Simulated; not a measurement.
# CaLa2Sb2, a composed functional: a self-consistent calculation at fixed positions

Program: an electronic-structure code (development build), plane waves with its own PAW datasets. The cell is a known structure type with other elements put in, at an estimated volume, with no exact symmetry. It was generated, and needn't be a real material.

## Input

Lengths are in Å, energies in eV and positions fractional. Keys for the starting density, mixing and convergence are left out.

```yaml
crystal:
  lattice:
    - [4.90830258, 0.05767191, 0.02235742]
    - [-2.40420644, 4.25013567, 0.03917752]
    - [0.03636624, 0.09458137, 8.03108676]
  atoms:
    - { symbol: Ca, position: [0.028367, 0.049529, 0.994242] }
    - { symbol: La, position: [0.351395, 0.642115, 0.611378] }
    - { symbol: La, position: [0.698788, 0.30199, 0.377751] }
    - { symbol: Sb, position: [0.35124, 0.728999, 0.187949] }
    - { symbol: Sb, position: [0.664008, 0.300202, 0.73868] }
kpoints:
  mp_grid: { grid: [4, 4, 3], shift: [0.0, 0.5, 0.0] }
magnetization:
  spin_polarized: false
scf:
  occupations: { method: gaussian, width: 0.1606 }
  lower_state_search: "off"
hamiltonian:
  pseudopotentials: { kind: paw }
  xc: { exchange: { rpbe: 0.23, b88: 0.77 }, correlation: lda }
basis:
  ecutwfc: 420
```

## Result

- Free energy: -27638.7428 eV per cell, -5527.7486 eV per atom (its zero depends on the PAW datasets)
- Energy extrapolated to zero smearing: -27638.7104 eV per cell
- Valence electrons: 62
- k-points at the start of the run: 24
- Spin: not polarised

Electrons near each atom are the smooth valence density's integral over a sphere (radii in Å: Ca 1.40, La 1.40, Sb 1.40). The spheres may overlap, only waves up to 11 Å⁻¹ are summed, and the values aren't ionic charges.

| Atom | Electrons |
|---|---|
| Ca 1 | 8.38 |
| La 2 | 8.40 |
| La 3 | 8.40 |
| Sb 4 | 13.35 |
| Sb 5 | 13.47 |

Long-wave Fourier components of the smooth valence density, as its integral over the cell times exp(-iG·r), in electrons:

| h k l | d, Å | Re | Im |
|---|---|---|---|
| 0 0 1 | 8.029 | -0.67 | 0.81 |
| 1 0 0 | 4.300 | -11.5 | 0.28 |
| 0 1 0 | 4.277 | -4.28 | -2.83 |
| 1 -1 0 | 4.214 | -15.2 | 2.52 |
| 0 0 2 | 4.015 | -10.7 | -8.82 |
| 1 0 1 | 3.821 | -2.13 | -5.83 |
| 0 1 1 | 3.812 | 23.5 | 0.36 |
| 1 0 -1 | 3.760 | 18.7 | -5.12 |
| 0 1 -1 | 3.739 | -3.63 | 5.97 |
| 1 -1 -1 | 3.738 | -0.70 | 0.06 |
| 1 -1 1 | 3.725 | 17.3 | 5.06 |
| 1 0 2 | 2.963 | 2.55 | 1.98 |
| 0 1 2 | 2.962 | 20.2 | 3.57 |
| 1 -1 -2 | 2.913 | 6.06 | -0.04 |

This state isn't known to be the ground state.
